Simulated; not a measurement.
# CsSb2As2, a composed functional: a self-consistent calculation at fixed positions

Program: an electronic-structure code (development build), plane waves with its own PAW datasets. The cell is a crystal's, with a point defect. It was generated, and needn't be a real material.

## Input

Lengths are in Å, energies in eV and positions fractional. Keys for the starting density, mixing and convergence are left out.

```yaml
crystal:
  lattice:
    - [4.650113, -0.000295, 0.009147]
    - [-0.000295, 4.64722, -0.005028]
    - [0.018644, -0.010248, 9.472507]
  atoms:
    - { symbol: Cs, position: [0.503515, 0.004114, 0.694417] }
    - { symbol: Sb, position: [0.010464, 0.987737, 0.993373] }
    - { symbol: Sb, position: [0.497101, 0.504154, 0.999418] }
    - { symbol: As, position: [0.010573, 0.506899, 0.645261] }
    - { symbol: As, position: [0.475121, 0.003872, 0.366327] }
kpoints:
  mp_grid: { grid: [4, 4, 2], shift: [0.0, 0.0, 0.5] }
magnetization:
  spin_polarized: false
scf:
  occupations: { method: fermi_dirac }
  lower_state_search: "off"
hamiltonian:
  pseudopotentials: { kind: paw }
  xc: { exchange: r2scan, correlation: pbe }
basis:
  ecutwfc: 500
```

## Result

- Free energy: -28404.1987 eV per cell, -5680.8397 eV per atom (its zero depends on the PAW datasets)
- Energy extrapolated to zero smearing: -28404.0720 eV per cell
- Valence electrons: 69
- k-points at the start of the run: 16
- Spin: not polarised

Electrons near each atom are the smooth valence density's integral over a sphere (radii in Å: Cs 1.40, Sb 1.40, As 1.40). The spheres may overlap, only waves up to 11 Å⁻¹ are summed, and the values aren't ionic charges.

| Atom | Electrons |
|---|---|
| Cs 1 | 6.77 |
| Sb 2 | 12.81 |
| Sb 3 | 12.81 |
| As 4 | 13.64 |
| As 5 | 13.44 |

Long-wave Fourier components of the smooth valence density, as its integral over the cell times exp(-iG·r), in electrons:

| h k l | d, Å | Re | Im |
|---|---|---|---|
| 0 0 1 | 9.472 | 6.99 | 8.72 |
| 0 0 2 | 4.736 | 14.5 | -2.21 |
| 1 0 0 | 4.650 | -5.23 | -3.63 |
| 0 1 0 | 4.647 | 5.31 | 1.31 |
| 1 0 1 | 4.181 | 1.34 | 14.7 |
| 0 1 -1 | 4.176 | -1.76 | 14.3 |
| 0 1 1 | 4.169 | -2.84 | -12.1 |
| 1 0 -1 | 4.168 | 2.96 | -13.2 |
| 1 0 2 | 3.325 | 2.15 | -18.1 |
| 0 1 -2 | 3.321 | -1.79 | -18.2 |
| 0 1 2 | 3.313 | -0.63 | 20.1 |
| 1 0 -2 | 3.312 | 0.03 | 17.0 |
| 1 -1 0 | 3.287 | -5.63 | -2.58 |
| 1 1 0 | 3.287 | -5.55 | -0.01 |

This state isn't known to be the ground state.
